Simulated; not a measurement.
# Au3Si, r2SCAN: a self-consistent calculation at fixed positions

Program: an electronic-structure code (development build), plane waves with its own PAW datasets. The cell is a known structure type with other elements put in, at an estimated volume. It was generated, and needn't be a real material.

## Input

Lengths are in Å, energies in eV and positions fractional. Keys for the starting density, mixing and convergence are left out.

```yaml
crystal:
  lattice:
    - [0.0, 3.1818, 3.1818]
    - [3.1818, 0.0, 3.1818]
    - [3.1818, 3.1818, 0.0]
  atoms:
    - { symbol: Au, position: [0.5, 0.5, 0.5] }
    - { symbol: Au, position: [0.25, 0.25, 0.25] }
    - { symbol: Au, position: [0.75, 0.75, 0.75] }
    - { symbol: Si, position: [0.0, 0.0, 0.0] }
kpoints:
  mp_grid: { grid: [5, 5, 5], shift: [0.0, 0.0, 0.0] }
magnetization:
  spin_polarized: false
scf:
  occupations: { method: fermi_dirac, width: 0.0574 }
  lower_state_search: "off"
hamiltonian:
  pseudopotentials: { kind: paw }
  xc: r2scan
basis:
  ecutwfc: 500
```

## Result

- Free energy: -40128.3546 eV per cell, -10032.0887 eV per atom (its zero depends on the PAW datasets)
- Energy extrapolated to zero smearing: -40128.3438 eV per cell
- Valence electrons: 61
- k-points at the start of the run: 10
- Spin: not polarised

Electrons near each atom are the smooth valence density's integral over a sphere (radii in Å: Au 1.40, Si 1.40). The spheres may overlap, only waves up to 11 Å⁻¹ are summed, and the values aren't ionic charges.

| Atom | Electrons |
|---|---|
| Au 1 | 18.02 |
| Au 2 | 18.00 |
| Au 3 | 18.00 |
| Si 4 | 3.17 |

Long-wave Fourier components of the smooth valence density, as its integral over the cell times exp(-iG·r), in electrons:

| h k l | d, Å | Re | Im |
|---|---|---|---|
| 0 0 1 | 3.674 | -12.0 | 0.00 |
| 0 1 0 | 3.674 | -12.0 | 0.00 |
| 1 0 0 | 3.674 | -12.0 | 0.00 |
| 1 1 1 | 3.674 | -12.0 | 0.00 |
| 0 1 1 | 3.182 | -11.1 | 0.00 |
| 1 0 1 | 3.182 | -11.1 | 0.00 |
| 1 1 0 | 3.182 | -11.1 | 0.00 |
| 0 1 -1 | 2.250 | 25.6 | 0.00 |
| 1 0 -1 | 2.250 | 25.6 | 0.00 |
| 1 1 2 | 2.250 | 25.6 | 0.00 |
| 1 2 1 | 2.250 | 25.6 | 0.00 |
| 1 -1 0 | 2.250 | 25.6 | 0.00 |
| 2 1 1 | 2.250 | 25.6 | 0.00 |
| 0 1 2 | 1.919 | -6.66 | 0.00 |

This state isn't known to be the ground state.
